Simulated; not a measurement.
# Bi2Co2O6, a composed functional: a self-consistent calculation at fixed positions

Program: an electronic-structure code (development build), plane waves with its own PAW datasets. The cell is a known structure type with other elements put in, then strained and with its atoms displaced. It was generated, and needn't be a real material.

## Input

Lengths are in Å, energies in eV and positions fractional. Keys for the starting density, mixing and convergence are left out.

```yaml
crystal:
  lattice:
    - [5.57195, 0.052969, -0.006234]
    - [-2.740102, 4.795672, -0.023059]
    - [-2.775858, 1.555815, 4.684486]
  atoms:
    - { symbol: Bi, position: [0.967822, 0.986947, 0.983594] }
    - { symbol: Bi, position: [0.530842, 0.522932, 0.507396] }
    - { symbol: Co, position: [0.217391, 0.769978, 0.673898] }
    - { symbol: Co, position: [0.710429, 0.274506, 0.144497] }
    - { symbol: O, position: [0.393249, 0.064271, 0.859741] }
    - { symbol: O, position: [0.929887, 0.469019, 0.84729] }
    - { symbol: O, position: [0.549512, 0.627179, 0.853809] }
    - { symbol: O, position: [0.479011, 0.11625, 0.369638] }
    - { symbol: O, position: [0.040808, 0.564376, 0.379703] }
    - { symbol: O, position: [0.9071, 0.975166, 0.368871] }
kpoints:
  mp_grid: { grid: [4, 4, 4], shift: [0.5, 0.5, 0.5] }
magnetization:
  spin_polarized: false
scf:
  occupations: { method: fermi_dirac }
  lower_state_search: "off"
hamiltonian:
  pseudopotentials: { kind: paw }
  xc: { exchange: rpbe, correlation: vwn5 }
basis:
  ecutwfc: 420
```

## Result

- Free energy: -38800.9282 eV per cell, -3880.0928 eV per atom (its zero depends on the PAW datasets)
- Energy extrapolated to zero smearing: -38800.8585 eV per cell
- Valence electrons: 100
- k-points at the start of the run: 32
- Spin: not polarised

Electrons near each atom are the smooth valence density's integral over a sphere (radii in Å: Bi 1.40, Co 1.39, O 0.95). The spheres may overlap, only waves up to 11 Å⁻¹ are summed, and the values aren't ionic charges.

| Atom | Electrons |
|---|---|
| Bi 1 | 12.58 |
| Bi 2 | 12.69 |
| Co 3 | 16.95 |
| Co 4 | 16.96 |
| O 5 | 5.66 |
| O 6 | 5.72 |
| O 7 | 5.71 |
| O 8 | 5.62 |
| O 9 | 5.63 |
| O 10 | 5.66 |

Long-wave Fourier components of the smooth valence density, as its integral over the cell times exp(-iG·r), in electrons:

| h k l | d, Å | Re | Im |
|---|---|---|---|
| 0 0 1 | 4.690 | 0.69 | 4.28 |
| 1 0 0 | 4.587 | -0.76 | 5.55 |
| 0 1 0 | 4.576 | -0.05 | 2.51 |
| 1 -1 -1 | 4.525 | -1.21 | 0.01 |
| 1 0 -1 | 4.014 | -12.5 | 14.6 |
| 1 -1 0 | 3.963 | -13.0 | -15.2 |
| 0 1 1 | 3.957 | -11.5 | -17.5 |
| 0 1 -1 | 2.856 | 30.1 | -10.5 |
| 1 0 1 | 2.841 | 26.2 | 12.4 |
| 1 -1 -2 | 2.829 | 27.4 | -11.1 |
| 1 1 0 | 2.807 | 28.5 | 2.13 |
| 2 -1 -1 | 2.786 | 28.0 | 3.23 |
| 1 -2 -1 | 2.761 | 28.5 | -2.23 |
| 1 0 -2 | 2.443 | -0.66 | 2.98 |

This state isn't known to be the ground state.
